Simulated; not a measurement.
# Ag2Se4Al2, r2SCAN: a self-consistent calculation at fixed positions

Program: an electronic-structure code (development build), plane waves with its own PAW datasets. The cell is strained, with displaced atoms. It was generated, and needn't be a real material.

## Input

Lengths are in Å, energies in eV and positions fractional. Keys for the starting density, mixing and convergence are left out.

```yaml
crystal:
  lattice:
    - [0.013119, 6.065224, 0.001632]
    - [6.058883, 0.013119, -0.00038]
    - [3.036344, 3.037698, -5.448499]
  atoms:
    - { symbol: Ag, position: [0.027004, 0.977158, 0.942657] }
    - { symbol: Ag, position: [0.765767, 0.301948, 0.424806] }
    - { symbol: Se, position: [0.327236, 0.43672, 0.83226] }
    - { symbol: Se, position: [0.612646, 0.125298, 0.259431] }
    - { symbol: Se, position: [0.897816, 0.885918, 0.683919] }
    - { symbol: Se, position: [0.141735, 0.581215, 0.221005] }
    - { symbol: Al, position: [0.549846, 0.496931, 0.025462] }
    - { symbol: Al, position: [0.280449, 0.721704, 0.510771] }
kpoints:
  mp_grid: { grid: [4, 4, 4], shift: [0.0, 0.0, 0.0] }
magnetization:
  spin_polarized: false
scf:
  occupations: { method: tetrahedron }
  lower_state_search: "off"
hamiltonian:
  pseudopotentials: { kind: paw }
  xc: r2scan
basis:
  ecutwfc: 500
```

## Result

- Free energy: -38204.1019 eV per cell, -4775.5127 eV per atom (its zero depends on the PAW datasets)
- Valence electrons: 108
- k-points at the start of the run: 36
- Spin: not polarised

Electrons near each atom are the smooth valence density's integral over a sphere (radii in Å: Ag 1.40, Se 1.40, Al 1.40). The spheres may overlap, only waves up to 11 Å⁻¹ are summed, and the values aren't ionic charges.

| Atom | Electrons |
|---|---|
| Ag 1 | 17.99 |
| Ag 2 | 18.30 |
| Se 3 | 15.19 |
| Se 4 | 15.33 |
| Se 5 | 15.14 |
| Se 6 | 15.24 |
| Al 7 | 2.23 |
| Al 8 | 1.98 |

Long-wave Fourier components of the smooth valence density, as the integral over the cell of the density times exp(-iG·r), in electrons:

| h k l | d, Å | Re | Im |
|---|---|---|---|
| 0 0 1 | 5.449 | 3.76 | -4.52 |
| 1 0 0 | 5.301 | 18.9 | 6.63 |
| 1 0 1 | 5.298 | 17.1 | -15.4 |
| 0 1 1 | 5.296 | -9.70 | 18.8 |
| 0 1 0 | 5.295 | 4.42 | -11.0 |
| 1 1 1 | 4.296 | 0.92 | 13.4 |
| 1 -1 0 | 4.277 | -2.31 | 2.96 |
| 1 1 0 | 3.374 | 28.0 | 40.3 |
| 1 1 2 | 3.373 | 25.1 | -21.4 |
| 1 -1 -1 | 3.365 | 25.9 | -48.1 |
| 1 -1 1 | 3.364 | 21.3 | 54.6 |
| 1 0 -1 | 3.117 | -1.85 | -31.7 |
| 0 1 2 | 3.116 | 28.4 | -10.6 |
| 1 0 2 | 3.116 | 8.80 | 2.22 |

This state isn't known to be the ground state.
